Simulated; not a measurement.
# ZrF6Cs2, PBEsol: a self-consistent calculation at fixed positions

Program: an electronic-structure code (development build), plane waves with its own PAW datasets. The cell is a slab in vacuum. It was generated, and needn't be a real material.

## Input

Lengths are in Å, energies in eV and positions fractional. Keys for the starting density, mixing and convergence are left out.

```yaml
crystal:
  lattice:
    - [6.497071, 0.0, 0.0]
    - [-0.069558, 4.999956, 0.0]
    - [0.0, 0.0, 19.22406409]
  atoms:
    - { symbol: Zr, position: [0.117909, 0.983541, 0.42706518] }
    - { symbol: F, position: [0.878522, 0.201563, 0.47953953] }
    - { symbol: F, position: [0.358758, 0.157494, 0.47074908] }
    - { symbol: F, position: [0.613352, 0.142841, 0.62356606] }
    - { symbol: F, position: [0.374405, 0.818881, 0.38611809] }
    - { symbol: F, position: [0.13958, 0.741909, 0.5194051] }
    - { symbol: F, position: [0.87467, 0.810141, 0.37643395] }
    - { symbol: Cs, position: [0.646806, 0.670691, 0.52195203] }
    - { symbol: Cs, position: [0.131483, 0.272355, 0.621112] }
kpoints:
  mp_grid: { grid: [3, 4, 1], shift: [0.5, 0.0, 0.0] }
magnetization:
  spin_polarized: false
scf:
  occupations: { method: fermi_dirac }
hamiltonian:
  pseudopotentials: { kind: paw }
  xc: pbesol
basis:
  ecutwfc: 420
```

## Result

- Free energy: -20112.7234 eV per cell, -2234.7470 eV per atom (its zero depends on the PAW datasets)
- Energy extrapolated to zero smearing: -20112.7234 eV per cell
- Valence electrons: 72
- k-points at the start of the run: 7
- Spin: not polarised

Electrons near each atom are the smooth valence density's integral over a sphere (radii in Å: Zr 1.40, F 0.96, Cs 1.40). The spheres may overlap, only waves up to 11 Å⁻¹ are summed, and the values aren't ionic charges.

| Atom | Electrons |
|---|---|
| Zr 1 | 10.14 |
| F 2 | 6.66 |
| F 3 | 6.70 |
| F 4 | 6.61 |
| F 5 | 6.67 |
| F 6 | 6.65 |
| F 7 | 6.66 |
| Cs 8 | 6.69 |
| Cs 9 | 6.67 |

Long-wave Fourier components of the smooth valence density, as its integral over the cell times exp(-iG·r), in electrons:

| h k l | d, Å | Re | Im |
|---|---|---|---|
| 0 0 1 | 19.224 | -61.4 | -3.88 |
| 0 0 2 | 9.612 | 35.6 | 7.78 |
| 1 0 0 | 6.496 | 6.94 | -6.95 |
| 0 0 3 | 6.408 | -8.99 | -10.6 |
| 1 0 1 | 6.154 | -9.21 | 2.69 |
| 1 0 -1 | 6.154 | -3.46 | 10.2 |
| 1 0 2 | 5.382 | 10.3 | 0.87 |
| 1 0 -2 | 5.382 | -0.49 | -11.0 |
| 0 1 0 | 5.000 | 19.5 | 1.91 |
| 0 1 1 | 4.839 | -3.21 | -7.70 |
| 0 1 -1 | 4.839 | -29.1 | 4.36 |
| 0 0 4 | 4.806 | -6.00 | 10.9 |
| 1 0 3 | 4.562 | -10.3 | -2.55 |
| 1 0 -3 | 4.562 | 3.39 | 8.69 |

This state isn't known to be the ground state.
